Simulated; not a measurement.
# C3Al6N2, a composed functional: a self-consistent calculation at fixed positions

Program: an electronic-structure code (development build), plane waves with its own PAW datasets. The cell matches entry 1536209 of the Crystallography Open Database, at 1.005 times its volume per atom.

## Input

Lengths are in Å, energies in eV and positions fractional. Keys for the starting density, mixing and convergence are left out.

```yaml
crystal:
  lattice:
    - [1.626752, 2.817616, 0.0]
    - [-1.626752, 2.817616, 0.0]
    - [0.0, -1.878407, 13.365938]
  atoms:
    - { symbol: C, position: [0.0, 0.0, 0.0] }
    - { symbol: Al, position: [0.8079, 0.8079, 0.4237] }
    - { symbol: Al, position: [0.1921, 0.1921, 0.5763] }
    - { symbol: Al, position: [0.6909, 0.6909, 0.0727] }
    - { symbol: Al, position: [0.3091, 0.3091, 0.9273] }
    - { symbol: C, position: [0.1346, 0.1346, 0.4038] }
    - { symbol: C, position: [0.8654, 0.8654, 0.5962] }
    - { symbol: Al, position: [0.0843, 0.0843, 0.2529] }
    - { symbol: Al, position: [0.9157, 0.9157, 0.7471] }
    - { symbol: "N", position: [0.7402, 0.7402, 0.2206] }
    - { symbol: "N", position: [0.2598, 0.2598, 0.7794] }
kpoints:
  mp_grid: { grid: [6, 6, 2], shift: [0.5, 0.5, 0.0] }
magnetization:
  spin_polarized: false
scf:
  occupations: { method: fermi_dirac, width: 0.021 }
  lower_state_search: "off"
hamiltonian:
  pseudopotentials: { kind: paw }
  xc: { exchange: r2scan, correlation: pbe }
basis:
  ecutwfc: 500
```

## Result

- Free energy: -4774.2094 eV per cell, -434.0190 eV per atom (its zero depends on the PAW datasets)
- Energy extrapolated to zero smearing: -4774.2074 eV per cell
- Valence electrons: 40
- k-points at the start of the run: 24
- Spin: not polarised

Electrons near each atom are the smooth valence density's integral over a sphere (radii in Å: C 1.06, Al 1.40, N 1.02). The spheres may overlap, only waves up to 11 Å⁻¹ are summed, and the values aren't ionic charges.

| Atom | Electrons |
|---|---|
| C 1 | 4.01 |
| Al 2 | 3.22 |
| Al 3 | 3.22 |
| Al 4 | 2.70 |
| Al 5 | 2.70 |
| C 6 | 4.21 |
| C 7 | 4.21 |
| Al 8 | 3.09 |
| Al 9 | 3.09 |
| N 10 | 5.11 |
| N 11 | 5.11 |

Long-wave Fourier components of the smooth valence density, as its integral over the cell times exp(-iG·r), in electrons:

| h k l | d, Å | Re | Im |
|---|---|---|---|
| 0 0 1 | 13.366 | -0.94 | 0.00 |
| 0 0 2 | 6.683 | -1.58 | 0.00 |
| 0 0 3 | 4.455 | 0.86 | 0.00 |
| 0 0 4 | 3.341 | 4.47 | 0.00 |
| 0 1 0 | 2.811 | 5.78 | 0.00 |
| 1 1 -1 | 2.811 | 5.80 | 0.00 |
| 1 0 0 | 2.811 | 5.78 | 0.00 |
| 0 1 -1 | 2.790 | -5.58 | 0.00 |
| 1 0 -1 | 2.790 | -5.58 | 0.00 |
| 1 1 0 | 2.790 | -5.57 | 0.00 |
| 0 1 1 | 2.712 | 3.84 | 0.00 |
| 1 0 1 | 2.712 | 3.84 | 0.00 |
| 1 1 -2 | 2.712 | 3.86 | 0.00 |
| 0 0 5 | 2.673 | 12.1 | 0.00 |

This state isn't known to be the ground state.
